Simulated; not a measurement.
# K2Sn2Sb2, a composed functional: a self-consistent calculation at fixed positions

Program: an electronic-structure code (development build), plane waves with its own PAW datasets. The cell is strained, with displaced atoms. It was generated, and needn't be a real material.

## Input

Lengths are in Å, energies in eV and positions fractional. Keys for the starting density, mixing and convergence are left out.

```yaml
crystal:
  lattice:
    - [2.149101, 3.776071, -0.011843]
    - [-2.21247, 3.812657, -0.052483]
    - [0.122769, -0.112194, 13.324343]
  atoms:
    - { symbol: K, position: [0.371974, 0.319761, 0.734318] }
    - { symbol: K, position: [0.656159, 0.780484, 0.19616] }
    - { symbol: Sn, position: [0.95851, 0.986192, 0.014966] }
    - { symbol: Sn, position: [0.061375, 0.999743, 0.52738] }
    - { symbol: Sb, position: [0.39467, 0.351931, 0.422867] }
    - { symbol: Sb, position: [0.73599, 0.612776, 0.917085] }
kpoints:
  mp_grid: { grid: [5, 5, 2], shift: [0.5, 0.5, 0.0] }
magnetization:
  spin_polarized: false
scf:
  occupations: { method: fermi_dirac, width: 0.059 }
  lower_state_search: "off"
hamiltonian:
  pseudopotentials: { kind: paw }
  xc: { exchange: pbe, correlation: lda }
basis:
  ecutwfc: 420
```

## Result

- Free energy: -28365.8105 eV per cell, -4727.6351 eV per atom (its zero depends on the PAW datasets)
- Energy extrapolated to zero smearing: -28365.8098 eV per cell
- Valence electrons: 76
- k-points at the start of the run: 26
- Spin: not polarised

Electrons near each atom are the smooth valence density's integral over a sphere (radii in Å: K 1.40, Sn 1.40, Sb 1.40). The spheres may overlap, only waves up to 11 Å⁻¹ are summed, and the values aren't ionic charges.

| Atom | Electrons |
|---|---|
| K 1 | 7.84 |
| K 2 | 7.85 |
| Sn 3 | 12.37 |
| Sn 4 | 12.27 |
| Sb 5 | 13.18 |
| Sb 6 | 13.29 |

Long-wave Fourier components of the smooth valence density, as its integral over the cell times exp(-iG·r), in electrons:

| h k l | d, Å | Re | Im |
|---|---|---|---|
| 0 0 1 | 13.321 | 1.84 | 1.95 |
| 0 0 2 | 6.661 | 24.4 | 9.65 |
| 0 0 3 | 4.440 | -3.90 | -0.49 |
| 0 1 0 | 3.808 | 3.76 | -0.27 |
| 1 1 0 | 3.794 | 4.22 | 4.83 |
| 1 0 0 | 3.754 | 1.68 | 3.49 |
| 0 1 -1 | 3.685 | -4.26 | 20.5 |
| 1 1 -1 | 3.665 | -8.81 | -11.9 |
| 0 1 1 | 3.638 | 2.88 | 12.6 |
| 1 1 1 | 3.633 | -3.96 | -10.3 |
| 1 0 1 | 3.620 | 7.75 | 25.5 |
| 1 0 -1 | 3.606 | 4.60 | 19.4 |
| 0 1 -2 | 3.341 | 8.10 | 16.5 |
| 0 0 4 | 3.330 | 12.9 | 15.7 |

This state isn't known to be the ground state.
